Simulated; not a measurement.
# RuNaO2, PBE with spin-orbit coupling: a self-consistent calculation at fixed positions

Program: an electronic-structure code (development build), plane waves with its own PAW datasets. The cell is strained, with displaced atoms. It was generated, and needn't be a real material.

## Input

Lengths are in Å, energies in eV and positions fractional. Keys for the starting density, mixing and convergence are left out.

```yaml
crystal:
  lattice:
    - [1.531282, 2.654411, 0.067152]
    - [-1.500074, 2.636393, 0.030507]
    - [0.056341, -1.660902, 5.46449]
  atoms:
    - { symbol: Ru, position: [0.49755, 0.526473, 0.515879], spin: 2, spin_axis: [0.49958, 0.86599, 0.02191] }
    - { symbol: Na, position: [0.968311, 0.010281, 0.985483] }
    - { symbol: O, position: [0.207216, 0.23018, 0.70868] }
    - { symbol: O, position: [0.775073, 0.746375, 0.284785] }
kpoints:
  mp_grid: { grid: [7, 7, 4], shift: [0.5, 0.5, 0.5] }
magnetization:
  noncollinear: true
  spin_orbit: true
scf:
  occupations: { method: fermi_dirac }
hamiltonian:
  pseudopotentials: { kind: paw_fr }
  xc: pbe
basis:
  ecutwfc: 420
```

## Result

- Free energy: -8500.7128 eV per cell, -2125.1782 eV per atom (its zero depends on the PAW datasets)
- Energy extrapolated to zero smearing: -8500.6742 eV per cell
- Valence electrons: 37
- k-points at the start of the run: 196
- Spin: spinor wavefunctions
- Total spin moment of the cell: about (0.5, 0.8, 0.0) μB

Electrons near each atom are the smooth valence density's integral over a sphere (radii in Å: Ru 1.40, Na 1.40, O 0.95). The spheres may overlap, only waves up to 11 Å⁻¹ are summed, and the values aren't ionic charges. The spin moments are the program's own, under a smooth weight round each atom that overlaps its neighbours', so an atom can show some of a neighbour's spin and they needn't add up to the total.

| Atom | Electrons | Spin moment (x, y, z), μB |
|---|---|---|
| Ru 1 | 15.36 | 0.36, 0.62, 0.02 |
| Na 2 | 8.53 | 0.00, 0.00, 0.00 |
| O 3 | 5.74 | 0.07, 0.13, 0.00 |
| O 4 | 5.63 | 0.06, 0.11, 0.00 |

Long-wave Fourier components of the smooth valence density, as the integral over the cell of the density times exp(-iG·r), in electrons:

| h k l | d, Å | Re | Im |
|---|---|---|---|
| 0 0 1 | 5.493 | -8.06 | 1.98 |
| 0 0 2 | 2.747 | 7.40 | -0.91 |
| 1 0 0 | 2.625 | -0.54 | 1.21 |
| 1 1 -1 | 2.596 | -2.28 | 0.66 |
| 0 1 0 | 2.583 | -1.54 | 0.98 |
| 1 1 0 | 2.545 | 6.62 | -1.39 |
| 0 1 -1 | 2.496 | 6.40 | -1.89 |
| 1 0 -1 | 2.488 | 6.26 | 1.31 |
| 1 0 1 | 2.265 | 18.8 | 1.54 |
| 0 1 1 | 2.207 | 18.7 | -1.03 |
| 1 1 -2 | 2.189 | 18.9 | 0.65 |
| 1 1 1 | 2.100 | 2.26 | 3.26 |
| 0 1 -2 | 2.052 | 1.69 | -1.43 |
| 1 0 -2 | 2.023 | 1.07 | -1.15 |

This state isn't known to be the ground state.
